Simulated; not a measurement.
# Br4Pd4, a composed functional: a self-consistent calculation at fixed positions

Program: an electronic-structure code (development build), plane waves with its own PAW datasets. The cell is a known structure type with other elements put in, then strained and with its atoms displaced. It was generated, and needn't be a real material.

## Input

Lengths are in Å, energies in eV and positions fractional. Keys for the starting density, mixing and convergence are left out.

```yaml
crystal:
  lattice:
    - [4.26043, -0.009654, -0.004614]
    - [-0.009654, 4.267061, 0.00351]
    - [-0.013046, 0.009924, 12.044276]
  atoms:
    - { symbol: Br, position: [0.251369, 0.251946, 0.150393] }
    - { symbol: Br, position: [0.239202, 0.248199, 0.653371] }
    - { symbol: Br, position: [0.725926, 0.749388, 0.33852] }
    - { symbol: Br, position: [0.743003, 0.735424, 0.836659] }
    - { symbol: Pd, position: [0.000759, 0.00439, 0.997651] }
    - { symbol: Pd, position: [0.485377, 0.986574, 0.497344] }
    - { symbol: Pd, position: [0.504909, 0.517076, 0.002995] }
    - { symbol: Pd, position: [0.984319, 0.495459, 0.502211] }
kpoints:
  mp_grid: { grid: [4, 4, 2], shift: [0.0, 0.0, 0.0] }
magnetization:
  spin_polarized: false
scf:
  occupations: { method: fermi_dirac, width: 0.0518 }
  lower_state_search: "off"
hamiltonian:
  pseudopotentials: { kind: paw }
  xc:
    exchange: { pbe: { weight: 1.0, kappa: 0.945, mu: 0.2512 } }
    correlation: pbe
basis:
  ecutwfc: 420
```

## Result

- Free energy: -39206.5713 eV per cell, -4900.8214 eV per atom (its zero depends on the PAW datasets)
- Energy extrapolated to zero smearing: -39206.5574 eV per cell
- Valence electrons: 100
- k-points at the start of the run: 20
- Spin: not polarised

Electrons near each atom are the smooth valence density's integral over a sphere (radii in Å: Br 1.40, Pd 1.40). The spheres may overlap, only waves up to 11 Å⁻¹ are summed, and the values aren't ionic charges.

| Atom | Electrons |
|---|---|
| Br 1 | 6.19 |
| Br 2 | 6.16 |
| Br 3 | 6.12 |
| Br 4 | 6.10 |
| Pd 5 | 17.13 |
| Pd 6 | 17.15 |
| Pd 7 | 17.18 |
| Pd 8 | 17.13 |

Long-wave Fourier components of the smooth valence density, as its integral over the cell times exp(-iG·r), in electrons:

| h k l | d, Å | Re | Im |
|---|---|---|---|
| 0 0 1 | 12.044 | 0.03 | 0.00 |
| 0 0 2 | 6.022 | 55.0 | -0.58 |
| 0 1 0 | 4.267 | -0.40 | 1.94 |
| 1 0 0 | 4.260 | -0.60 | 0.44 |
| 0 1 1 | 4.024 | -0.04 | 0.02 |
| 0 1 -1 | 4.020 | -0.22 | 0.42 |
| 1 0 -1 | 4.019 | 0.13 | -1.34 |
| 0 0 3 | 4.015 | 0.05 | -0.67 |
| 1 0 1 | 4.014 | 0.01 | 1.71 |
| 0 1 2 | 3.484 | -12.8 | 2.22 |
| 1 0 -2 | 3.482 | 13.1 | 0.29 |
| 0 1 -2 | 3.479 | 13.2 | -0.47 |
| 1 0 2 | 3.474 | -12.6 | -1.20 |
| 1 -1 0 | 3.022 | 11.2 | 0.73 |

This state isn't known to be the ground state.
